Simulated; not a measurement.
# O3SrZr, PBE: a self-consistent calculation at fixed positions

Program: an electronic-structure code (development build), plane waves with its own PAW datasets. The cell is a known structure type with other elements put in, at an estimated volume. It was generated, and needn't be a real material.

## Input

Lengths are in Å, energies in eV and positions fractional. Keys for the starting density, mixing and convergence are left out.

```yaml
crystal:
  lattice:
    - [4.107402, 0.0, 0.0]
    - [0.0, 4.107402, 0.0]
    - [0.0, 0.0, 4.107402]
  atoms:
    - { symbol: O, position: [0.5, 0.0, 0.0], spin: 0.2 }
    - { symbol: O, position: [0.0, 0.5, 0.0], spin: 0.2 }
    - { symbol: O, position: [0.0, 0.0, 0.5], spin: 0.2 }
    - { symbol: Sr, position: [0.5, 0.5, 0.5], spin: 0.2 }
    - { symbol: Zr, position: [0.0, 0.0, 0.0], spin: 0.2 }
kpoints:
  mp_grid: { grid: [5, 5, 5], shift: [0.0, 0.0, 0.0] }
magnetization:
  spin_polarized: true
scf:
  occupations: { method: fermi_dirac, width: 0.0995 }
hamiltonian:
  pseudopotentials: { kind: paw }
  xc: pbe
basis:
  ecutwfc: 420
total_charge: -1.0
```

## Result

- Free energy: -9425.2721 eV per cell, -1885.0544 eV per atom (its zero depends on the PAW datasets)
- Energy extrapolated to zero smearing: -9425.2334 eV per cell
- Valence electrons: 41
- k-points at the start of the run: 10
- Spin: collinear, with every site's spin moment under 0.01 μB

Electrons near each atom are the smooth valence density's integral over a sphere (radii in Å: O 0.95, Sr 1.40, Zr 1.40). The spheres may overlap, only waves up to 11 Å⁻¹ are summed, and the values aren't ionic charges.

| Atom | Electrons |
|---|---|
| O 1 | 5.79 |
| O 2 | 5.79 |
| O 3 | 5.79 |
| Sr 4 | 8.14 |
| Zr 5 | 11.04 |

Long-wave Fourier components of the smooth valence density, as its integral over the cell times exp(-iG·r), in electrons:

| h k l | d, Å | Re | Im |
|---|---|---|---|
| 0 0 1 | 4.107 | 6.99 | 0.00 |
| 0 1 0 | 4.107 | 6.99 | 0.00 |
| 1 0 0 | 4.107 | 6.99 | 0.00 |
| 0 1 1 | 2.904 | 5.77 | 0.00 |
| 0 1 -1 | 2.904 | 5.77 | 0.00 |
| 1 0 1 | 2.904 | 5.77 | 0.00 |
| 1 0 -1 | 2.904 | 5.77 | 0.00 |
| 1 1 0 | 2.904 | 5.77 | 0.00 |
| 1 -1 0 | 2.904 | 5.77 | 0.00 |
| 1 1 1 | 2.371 | -10.2 | 0.00 |
| 1 1 -1 | 2.371 | -10.2 | 0.00 |
| 1 -1 1 | 2.371 | -10.2 | 0.00 |
| 1 -1 -1 | 2.371 | -10.2 | 0.00 |
| 0 0 2 | 2.054 | 15.3 | 0.00 |

This state isn't known to be the ground state.
